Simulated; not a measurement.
# Ba4Zn2P3As, a composed functional: a self-consistent calculation at fixed positions

Program: an electronic-structure code (development build), plane waves with its own PAW datasets. The cell is a crystal's, with a point defect. It was generated, and needn't be a real material.

## Input

Lengths are in Å, energies in eV and positions fractional. Keys for the starting density, mixing and convergence are left out.

```yaml
crystal:
  lattice:
    - [-0.015051, 0.018822, 6.329528]
    - [6.778053, -0.037391, -0.015925]
    - [3.360279, 6.511476, -3.153406]
  atoms:
    - { symbol: Ba, position: [0.345904, 0.812282, 0.741807] }
    - { symbol: Ba, position: [0.64463, 0.170661, 0.275134] }
    - { symbol: Ba, position: [0.154502, 0.565066, 0.280333] }
    - { symbol: Ba, position: [0.872553, 0.468968, 0.726351] }
    - { symbol: Zn, position: [0.231277, 0.020938, 0.979445] }
    - { symbol: Zn, position: [0.77152, 0.990816, 0.027419] }
    - { symbol: P, position: [0.106262, 0.07807, 0.216717] }
    - { symbol: P, position: [0.891295, 0.905555, 0.800642] }
    - { symbol: As, position: [0.388131, 0.303372, 0.783227] }
    - { symbol: P, position: [0.607192, 0.689622, 0.219894] }
kpoints:
  mp_grid: { grid: [3, 3, 3], shift: [0.0, 0.5, 0.0] }
magnetization:
  spin_polarized: false
scf:
  occupations: { method: gaussian, width: 0.0723 }
  lower_state_search: "off"
hamiltonian:
  pseudopotentials: { kind: paw }
  xc: { exchange: rpbe, correlation: lda }
basis:
  ecutwfc: 420
```

## Result

- Free energy: -38039.3656 eV per cell, -3803.9366 eV per atom (its zero depends on the PAW datasets)
- Energy extrapolated to zero smearing: -38039.3656 eV per cell
- Valence electrons: 94
- k-points at the start of the run: 14
- Spin: not polarised

Electrons near each atom are the smooth valence density's integral over a sphere (radii in Å: Ba 1.40, Zn 1.40, P 1.39, As 1.40). The spheres may overlap, only waves up to 11 Å⁻¹ are summed, and the values aren't ionic charges.

| Atom | Electrons |
|---|---|
| Ba 1 | 7.43 |
| Ba 2 | 7.42 |
| Ba 3 | 7.44 |
| Ba 4 | 7.42 |
| Zn 5 | 11.48 |
| Zn 6 | 11.49 |
| P 7 | 4.62 |
| P 8 | 4.61 |
| As 9 | 14.26 |
| P 10 | 4.55 |

Long-wave Fourier components of the smooth valence density, as its integral over the cell times exp(-iG·r), in electrons:

| h k l | d, Å | Re | Im |
|---|---|---|---|
| 0 0 1 | 6.539 | 23.5 | 8.85 |
| 0 1 0 | 6.045 | 14.9 | -7.59 |
| 0 1 1 | 5.991 | 27.2 | -6.88 |
| 1 0 0 | 5.710 | -3.88 | -7.18 |
| 1 0 -1 | 5.684 | -8.90 | 4.55 |
| 1 -1 -1 | 4.637 | -2.44 | -8.73 |
| 1 1 0 | 4.615 | -1.23 | 9.91 |
| 1 -1 0 | 3.804 | 4.58 | -4.59 |
| 1 1 -1 | 3.776 | -1.33 | 5.92 |
| 1 1 1 | 3.765 | 1.72 | -3.56 |
| 1 -1 -2 | 3.761 | -2.07 | 1.86 |
| 0 1 -1 | 3.685 | 14.5 | 2.04 |
| 0 1 2 | 3.648 | 27.4 | 4.19 |
| 1 0 1 | 3.600 | 9.57 | -7.04 |

This state isn't known to be the ground state.
